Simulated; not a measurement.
# Al6Ni4La2, PBE: a self-consistent calculation at fixed positions

Program: an electronic-structure code (development build), plane waves with its own PAW datasets. The cell is strained, with displaced atoms. It was generated, and needn't be a real material.

## Input

Lengths are in Å, energies in eV and positions fractional. Keys for the starting density, mixing and convergence are left out.

```yaml
crystal:
  lattice:
    - [4.910131, 3.556332, 0.046656]
    - [5.139789, -3.854559, 0.070655]
    - [-0.059242, 0.015739, -5.049927]
  atoms:
    - { symbol: Al, position: [0.447484, 0.919243, 0.751989] }
    - { symbol: Al, position: [0.527702, 0.064577, 0.264472] }
    - { symbol: Al, position: [0.922832, 0.466638, 0.265541] }
    - { symbol: Al, position: [0.070484, 0.528348, 0.719738] }
    - { symbol: Ni, position: [0.195345, 0.206468, 0.011012] }
    - { symbol: Ni, position: [0.827325, 0.809891, 0.501706] }
    - { symbol: Ni, position: [0.804808, 0.790897, 0.99396] }
    - { symbol: Ni, position: [0.195272, 0.194161, 0.499428] }
    - { symbol: Al, position: [0.04763, 0.952561, 0.76572] }
    - { symbol: Al, position: [0.941519, 0.076664, 0.239828] }
    - { symbol: La, position: [0.652403, 0.337112, 0.744655] }
    - { symbol: La, position: [0.334106, 0.677645, 0.244509] }
kpoints:
  mp_grid: { grid: [3, 3, 4], shift: [0.5, 0.5, 0.5] }
magnetization:
  spin_polarized: false
scf:
  occupations: { method: fermi_dirac }
  lower_state_search: "off"
hamiltonian:
  pseudopotentials: { kind: paw }
  xc: pbe
basis:
  ecutwfc: 420
```

## Result

- Free energy: -39089.8205 eV per cell, -3257.4850 eV per atom (its zero depends on the PAW datasets)
- Energy extrapolated to zero smearing: -39089.7160 eV per cell
- Valence electrons: 112
- k-points at the start of the run: 18
- Spin: not polarised

Electrons near each atom are the smooth valence density's integral over a sphere (radii in Å: Al 1.40, Ni 1.38, La 1.40). The spheres may overlap, only waves up to 11 Å⁻¹ are summed, and the values aren't ionic charges.

| Atom | Electrons |
|---|---|
| Al 1 | 2.57 |
| Al 2 | 2.59 |
| Al 3 | 2.61 |
| Al 4 | 2.59 |
| Ni 5 | 18.15 |
| Ni 6 | 18.16 |
| Ni 7 | 18.03 |
| Ni 8 | 18.26 |
| Al 9 | 2.81 |
| Al 10 | 2.76 |
| La 11 | 8.30 |
| La 12 | 8.33 |

Long-wave Fourier components of the smooth valence density, as its integral over the cell times exp(-iG·r), in electrons:

| h k l | d, Å | Re | Im |
|---|---|---|---|
| 0 1 0 | 6.136 | 16.2 | 0.07 |
| 1 0 0 | 5.791 | 19.3 | -1.43 |
| 0 0 1 | 5.049 | -0.41 | -0.41 |
| 1 1 0 | 5.017 | -36.7 | 1.00 |
| 0 1 -1 | 3.935 | -8.48 | 1.15 |
| 0 1 1 | 3.864 | 3.57 | 0.10 |
| 1 0 -1 | 3.823 | 6.96 | 1.02 |
| 1 0 1 | 3.788 | -10.9 | 0.13 |
| 1 -1 0 | 3.700 | 51.6 | -2.35 |
| 1 1 -1 | 3.601 | -0.93 | -2.55 |
| 1 1 1 | 3.518 | -4.55 | -1.64 |
| 1 2 0 | 3.119 | -48.5 | 2.06 |
| 0 2 0 | 3.068 | -46.3 | 0.49 |
| 1 -1 1 | 2.992 | 7.45 | 1.98 |

This state isn't known to be the ground state.
